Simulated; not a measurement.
# Ni5Nd, PBE: a self-consistent calculation at fixed positions

Program: an electronic-structure code (development build), plane waves with its own PAW datasets. The cell is a known structure type with other elements put in, at an estimated volume. It was generated, and needn't be a real material.

## Input

Lengths are in Å, energies in eV and positions fractional. Keys for the starting density, mixing and convergence are left out.

```yaml
crystal:
  lattice:
    - [2.48054121, 4.29641949, 0.0]
    - [-2.48054121, 4.29641949, 0.0]
    - [0.0, 0.0, 4.04612862]
  atoms:
    - { symbol: Ni, position: [0.5, 0.5, 0.5], spin: 2.0 }
    - { symbol: Ni, position: [0.5, 0.0, 0.5], spin: 2.0 }
    - { symbol: Ni, position: [0.0, 0.5, 0.5], spin: 2.0 }
    - { symbol: Ni, position: [0.3333, 0.3334, 0.0], spin: 2.0 }
    - { symbol: Ni, position: [0.6666, 0.6667, 0.0], spin: 2.0 }
    - { symbol: Nd, position: [0.0, 0.0, 0.0], spin: 3.0 }
kpoints:
  mp_grid: { grid: [4, 4, 5], shift: [0.0, 0.0, 0.0] }
magnetization:
  spin_polarized: true
scf:
  occupations: { method: fermi_dirac }
hamiltonian:
  pseudopotentials: { kind: paw }
  xc: pbe
basis:
  ecutwfc: 420
```

## Result

- Free energy: -36531.2692 eV per cell, -6088.5449 eV per atom (its zero depends on the PAW datasets)
- Energy extrapolated to zero smearing: -36531.1203 eV per cell
- Valence electrons: 104
- k-points at the start of the run: 42 (the crystal's symmetry wasn't imposed)
- Spin: collinear
- Total spin moment of the cell: about 1.5 μB

Electrons near each atom are the smooth valence density's integral over a sphere (radii in Å: Ni 1.38, Nd 1.40). The spheres may overlap, only waves up to 11 Å⁻¹ are summed, and the values aren't ionic charges. The spin moments are the program's own, from other spheres that don't overlap.

| Atom | Electrons | Spin moment, μB |
|---|---|---|
| Ni 1 | 17.87 | -0.40 |
| Ni 2 | 17.87 | -0.40 |
| Ni 3 | 17.87 | -0.40 |
| Ni 4 | 17.81 | -0.36 |
| Ni 5 | 17.81 | -0.36 |
| Nd 6 | 11.56 | 3.09 |

Long-wave Fourier components of the smooth valence density, as its integral over the cell times exp(-iG·r), in electrons:

| h k l | d, Å | Re | Im |
|---|---|---|---|
| 0 1 0 | 4.296 | -21.8 | 0.00 |
| 1 0 0 | 4.296 | -21.8 | 0.00 |
| 1 1 0 | 4.296 | -21.8 | 0.00 |
| 0 0 1 | 4.046 | -6.32 | 0.00 |
| 0 1 1 | 2.946 | 6.40 | 0.00 |
| 0 1 -1 | 2.946 | 6.40 | 0.00 |
| 1 0 1 | 2.946 | 6.40 | 0.00 |
| 1 0 -1 | 2.946 | 6.40 | 0.00 |
| 1 1 1 | 2.946 | 6.41 | 0.00 |
| 1 1 -1 | 2.946 | 6.41 | 0.00 |
| 1 -1 0 | 2.481 | 17.1 | 0.02 |
| 1 2 0 | 2.481 | 17.1 | -0.01 |
| 2 1 0 | 2.481 | 17.1 | 0.01 |
| 0 2 0 | 2.148 | 25.8 | 0.01 |

This state isn't known to be the ground state. An open f shell has many self-consistent states, and a run often ends in a higher one.
